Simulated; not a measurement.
# NpO2, PBE +U with spin-orbit coupling: a self-consistent calculation at fixed positions

Program: an electronic-structure code (development build), plane waves with its own PAW datasets. The cell is a known structure type with other elements put in, at an estimated volume. It was generated, and needn't be a real material.

## Input

Lengths are in Å, energies in eV and positions fractional. Keys for the starting density, mixing and convergence are left out.

```yaml
crystal:
  lattice:
    - [0.0, 2.73120114, 2.73120114]
    - [2.73120114, 0.0, 2.73120114]
    - [2.73120114, 2.73120114, 0.0]
  atoms:
    - { symbol: Np, position: [0.0, 0.0, 0.0] }
    - { symbol: O, position: [0.25, 0.25, 0.25] }
    - { symbol: O, position: [0.75, 0.75, 0.75] }
kpoints:
  mp_grid: { grid: [6, 6, 6], shift: [0.0, 0.0, 0.0] }
magnetization:
  noncollinear: true
  spin_orbit: true
scf:
  occupations: { method: fermi_dirac, width: 0.0195 }
hamiltonian:
  pseudopotentials: { kind: paw_fr }
  xc: pbe
  hubbard:
    projectors: all-electron-ortho-atomic
    sites: [{ species: Np, l: f, u_eff: 7.43 }]
basis:
  ecutwfc: 420
```

## Result

- Free energy: -15790.6998 eV per cell, -5263.5666 eV per atom (its zero depends on the PAW datasets)
- Energy extrapolated to zero smearing: -15790.6986 eV per cell
- Valence electrons: 27
- k-points at the start of the run: 112 (the crystal's symmetry wasn't imposed)
- Spin: spinor wavefunctions, with every site's spin moment under 0.01 μB

Electrons near each atom are the smooth valence density's integral over a sphere (radii in Å: Np 1.40, O 0.95). The spheres may overlap, only waves up to 11 Å⁻¹ are summed, and the values aren't ionic charges.

| Atom | Electrons |
|---|---|
| Np 1 | 11.99 |
| O 2 | 5.74 |
| O 3 | 5.74 |

Eigenvalues of the Hubbard occupation matrices (spin and orbital together):

- Np 1 5f: 0.02 0.02 0.02 0.02 0.02 0.02 0.02 0.02 0.09 0.09 0.65 0.65 0.99 0.99

Long-wave Fourier components of the smooth valence density, as the integral over the cell of the density times exp(-iG·r), in electrons:

| h k l | d, Å | Re | Im |
|---|---|---|---|
| 0 0 1 | 3.154 | 6.94 | 0.00 |
| 0 1 0 | 3.154 | 6.95 | 0.00 |
| 1 0 0 | 3.154 | 6.95 | 0.00 |
| 1 1 1 | 3.154 | 6.95 | 0.00 |
| 0 1 1 | 2.731 | -2.90 | 0.00 |
| 1 0 1 | 2.731 | -2.90 | 0.00 |
| 1 1 0 | 2.731 | -2.90 | 0.00 |
| 0 1 -1 | 1.931 | 8.38 | 0.00 |
| 1 0 -1 | 1.931 | 8.38 | 0.00 |
| 1 1 2 | 1.931 | 8.38 | 0.00 |
| 1 -1 0 | 1.931 | 8.38 | 0.00 |
| 1 2 1 | 1.931 | 8.38 | 0.00 |
| 2 1 1 | 1.931 | 8.38 | 0.00 |
| 0 1 2 | 1.647 | 1.42 | 0.00 |

A later search on this cell and these settings reached a state 788 meV per atom lower, so the state above isn't the ground state. An open f shell has many self-consistent states, and a run often ends in a higher one.
